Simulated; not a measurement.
# Sn3Sc3Ni6, PBE: a self-consistent calculation at fixed positions

Program: an electronic-structure code (development build), plane waves with its own PAW datasets. The cell is a slab in vacuum. It was generated, and needn't be a real material.

## Input

Lengths are in Å, energies in eV and positions fractional. Keys for the starting density, mixing and convergence are left out.

```yaml
crystal:
  lattice:
    - [4.409404, 0.0, 0.0]
    - [2.183764, -3.701644, 0.0]
    - [0.0, 0.0, 23.006834]
  atoms:
    - { symbol: Sn, position: [0.242006, 0.160993, 0.093996] }
    - { symbol: Sn, position: [0.6244, 0.421057, 0.24585] }
    - { symbol: Sn, position: [0.019193, 0.688285, 0.385704] }
    - { symbol: Sc, position: [0.538106, 0.514178, 0.019023] }
    - { symbol: Sc, position: [0.932558, 0.782018, 0.168255] }
    - { symbol: Sc, position: [0.317073, 0.067493, 0.315071] }
    - { symbol: Ni, position: [0.588326, 0.488858, 0.131444] }
    - { symbol: Ni, position: [0.956833, 0.744563, 0.276107] }
    - { symbol: Ni, position: [0.380262, 0.987486, 0.428413] }
    - { symbol: Ni, position: [0.911602, 0.816635, 0.052931] }
    - { symbol: Ni, position: [0.308085, 0.082247, 0.204729] }
    - { symbol: Ni, position: [0.671504, 0.360367, 0.352448] }
kpoints:
  mp_grid: { grid: [5, 5, 1], shift: [0.5, 0.0, 0.0] }
magnetization:
  spin_polarized: false
scf:
  occupations: { method: fermi_dirac }
  lower_state_search: "off"
hamiltonian:
  pseudopotentials: { kind: paw }
  xc: pbe
basis:
  ecutwfc: 420
```

## Result

- Free energy: -59520.6311 eV per cell, -4960.0526 eV per atom (its zero depends on the PAW datasets)
- Energy extrapolated to zero smearing: -59520.4954 eV per cell
- Valence electrons: 183
- k-points at the start of the run: 13
- Spin: not polarised

Electrons near each atom are the smooth valence density's integral over a sphere (radii in Å: Sn 1.40, Sc 1.40, Ni 1.38). The spheres may overlap, only waves up to 11 Å⁻¹ are summed, and the values aren't ionic charges.

| Atom | Electrons |
|---|---|
| Sn 1 | 12.59 |
| Sn 2 | 12.70 |
| Sn 3 | 12.53 |
| Sc 4 | 9.59 |
| Sc 5 | 9.97 |
| Sc 6 | 10.01 |
| Ni 7 | 17.88 |
| Ni 8 | 17.98 |
| Ni 9 | 17.32 |
| Ni 10 | 17.75 |
| Ni 11 | 17.91 |
| Ni 12 | 17.84 |

Long-wave Fourier components of the smooth valence density, as its integral over the cell times exp(-iG·r), in electrons:

| h k l | d, Å | Re | Im |
|---|---|---|---|
| 0 0 1 | 23.007 | 17.5 | -127 |
| 0 0 2 | 11.503 | -22.0 | -5.22 |
| 0 0 3 | 7.669 | 15.4 | -31.7 |
| 0 0 4 | 5.752 | -14.8 | -10.6 |
| 0 0 5 | 4.601 | 9.67 | -14.3 |
| 0 0 6 | 3.834 | -14.5 | -12.5 |
| 1 0 0 | 3.798 | -8.99 | 2.79 |
| 1 1 0 | 3.779 | -1.81 | -0.26 |
| 1 0 1 | 3.747 | 6.44 | 13.0 |
| 1 0 -1 | 3.747 | 1.88 | 3.89 |
| 1 1 1 | 3.729 | 7.89 | 9.24 |
| 1 1 -1 | 3.729 | 9.30 | 5.90 |
| 0 1 0 | 3.702 | 3.00 | 10.9 |
| 0 1 1 | 3.655 | -7.54 | 5.02 |

This state isn't known to be the ground state.
